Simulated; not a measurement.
# TiO3Eu, PBE +U with spin-orbit coupling: a self-consistent calculation at fixed positions

Program: an electronic-structure code (development build), plane waves with its own PAW datasets. The cell is strained, with displaced atoms. It was generated, and needn't be a real material.

## Input

Lengths are in Å, energies in eV and positions fractional. Keys for the starting density, mixing and convergence are left out.

```yaml
crystal:
  lattice:
    - [3.922223, -0.000136, -0.000495]
    - [-0.000136, 3.922256, 0.000338]
    - [-0.000495, 0.000338, 3.922715]
  atoms:
    - { symbol: Ti, position: [0.491656, 0.496243, 0.498342] }
    - { symbol: O, position: [0.499695, 0.505659, 0.993708] }
    - { symbol: O, position: [0.994157, 0.520366, 0.498101] }
    - { symbol: O, position: [0.517866, 0.009059, 0.500829] }
    - { symbol: Eu, position: [0.991937, 0.988631, 0.01603] }
kpoints:
  mp_grid: { grid: [5, 5, 5], shift: [0.0, 0.0, 0.0] }
magnetization:
  noncollinear: true
  spin_orbit: true
scf:
  occupations: { method: fermi_dirac }
hamiltonian:
  pseudopotentials: { kind: paw_fr }
  xc: pbe
  hubbard:
    projectors: all-electron-ortho-atomic
    sites: [{ species: Eu, l: f, u: 5.64, j: 0.47 }]
basis:
  ecutwfc: 420
```

## Result

- Free energy: -12980.9267 eV per cell, -2596.1853 eV per atom (its zero depends on the PAW datasets)
- Energy extrapolated to zero smearing: -12980.8576 eV per cell
- Valence electrons: 47
- k-points at the start of the run: 63
- Spin: spinor wavefunctions, with every site's spin moment under 0.01 μB

Electrons near each atom are the smooth valence density's integral over a sphere (radii in Å: Ti 1.40, O 0.95, Eu 1.40). The spheres may overlap, only waves up to 11 Å⁻¹ are summed, and the values aren't ionic charges.

| Atom | Electrons |
|---|---|
| Ti 1 | 12.14 |
| O 2 | 5.73 |
| O 3 | 5.74 |
| O 4 | 5.74 |
| Eu 5 | 14.55 |

Eigenvalues of the Hubbard occupation matrices (spin and orbital together):

- Eu 5 4f: 0.00 0.00 0.01 0.01 0.01 0.01 0.19 0.19 1.00 1.00 1.00 1.00 1.00 1.00

Long-wave Fourier components of the smooth valence density, as the integral over the cell of the density times exp(-iG·r), in electrons:

| h k l | d, Å | Re | Im |
|---|---|---|---|
| 0 0 1 | 3.923 | -2.19 | -1.11 |
| 0 1 0 | 3.922 | -2.12 | 1.19 |
| 1 0 0 | 3.922 | -2.10 | 0.90 |
| 1 0 -1 | 2.774 | 11.3 | 1.23 |
| 0 1 1 | 2.774 | 11.4 | -0.27 |
| 1 -1 0 | 2.773 | 11.5 | -0.30 |
| 0 1 -1 | 2.773 | 11.3 | 1.57 |
| 1 1 0 | 2.773 | 11.4 | 2.59 |
| 1 0 1 | 2.773 | 11.4 | -0.91 |
| 1 -1 -1 | 2.265 | 12.1 | 0.82 |
| 1 1 -1 | 2.265 | 11.9 | -0.02 |
| 1 1 1 | 2.264 | 12.1 | -1.22 |
| 1 -1 1 | 2.264 | 12.1 | -0.39 |
| 0 0 2 | 1.961 | 19.1 | -0.76 |

A later search on this cell and these settings reached a state 940 meV per atom lower, so the state above isn't the ground state.
